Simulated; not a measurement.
# Ag2Be4, PBEsol: a self-consistent calculation at fixed positions

Program: an electronic-structure code (development build), plane waves with its own PAW datasets. The cell matches entry 1509228 of the Crystallography Open Database, at 1.042 times its volume per atom.

## Input

Lengths are in Å, energies in eV and positions fractional. Keys for the starting density, mixing and convergence are left out.

```yaml
crystal:
  lattice:
    - [0.0, 3.186673, 3.186673]
    - [3.186673, 0.0, 3.186673]
    - [3.186673, 3.186673, 0.0]
  atoms:
    - { symbol: Ag, position: [0.0, 0.0, 0.0] }
    - { symbol: Ag, position: [0.25, 0.25, 0.25] }
    - { symbol: Be, position: [0.625, 0.625, 0.625] }
    - { symbol: Be, position: [0.125, 0.625, 0.625] }
    - { symbol: Be, position: [0.625, 0.625, 0.125] }
    - { symbol: Be, position: [0.625, 0.125, 0.625] }
kpoints:
  mp_grid: { grid: [5, 5, 5], shift: [0.0, 0.0, 0.0] }
magnetization:
  spin_polarized: false
scf:
  occupations: { method: fermi_dirac, width: 0.0437 }
  lower_state_search: "off"
hamiltonian:
  pseudopotentials: { kind: paw }
  xc: pbesol
basis:
  ecutwfc: 420
```

## Result

- Free energy: -15405.9955 eV per cell, -2567.6659 eV per atom (its zero depends on the PAW datasets)
- Energy extrapolated to zero smearing: -15405.9867 eV per cell
- Valence electrons: 46
- k-points at the start of the run: 10
- Spin: not polarised

Electrons near each atom are the smooth valence density's integral over a sphere (radii in Å: Ag 1.40, Be 1.31). The spheres may overlap, only waves up to 11 Å⁻¹ are summed, and the values aren't ionic charges.

| Atom | Electrons |
|---|---|
| Ag 1 | 18.34 |
| Ag 2 | 18.34 |
| Be 3 | 2.12 |
| Be 4 | 2.12 |
| Be 5 | 2.12 |
| Be 6 | 2.12 |

Long-wave Fourier components of the smooth valence density, as its integral over the cell times exp(-iG·r), in electrons:

| h k l | d, Å | Re | Im |
|---|---|---|---|
| 0 1 0 | 3.680 | 13.0 | -13.0 |
| 1 0 0 | 3.680 | 13.0 | -13.0 |
| 0 0 1 | 3.680 | 13.0 | -13.0 |
| 1 1 1 | 3.680 | 13.0 | 13.0 |
| 1 -1 0 | 2.253 | 19.4 | 0.00 |
| 0 1 -1 | 2.253 | 19.4 | 0.00 |
| 1 0 -1 | 2.253 | 19.4 | 0.00 |
| 1 2 1 | 2.253 | 19.4 | 0.00 |
| 2 1 1 | 2.253 | 19.4 | 0.00 |
| 1 1 2 | 2.253 | 19.4 | 0.00 |
| 0 2 1 | 1.922 | 7.80 | 7.80 |
| 1 2 0 | 1.922 | 7.80 | 7.80 |
| 1 -1 1 | 1.922 | 7.80 | -7.80 |
| 1 -1 -1 | 1.922 | 7.80 | 7.80 |

This state isn't known to be the ground state.
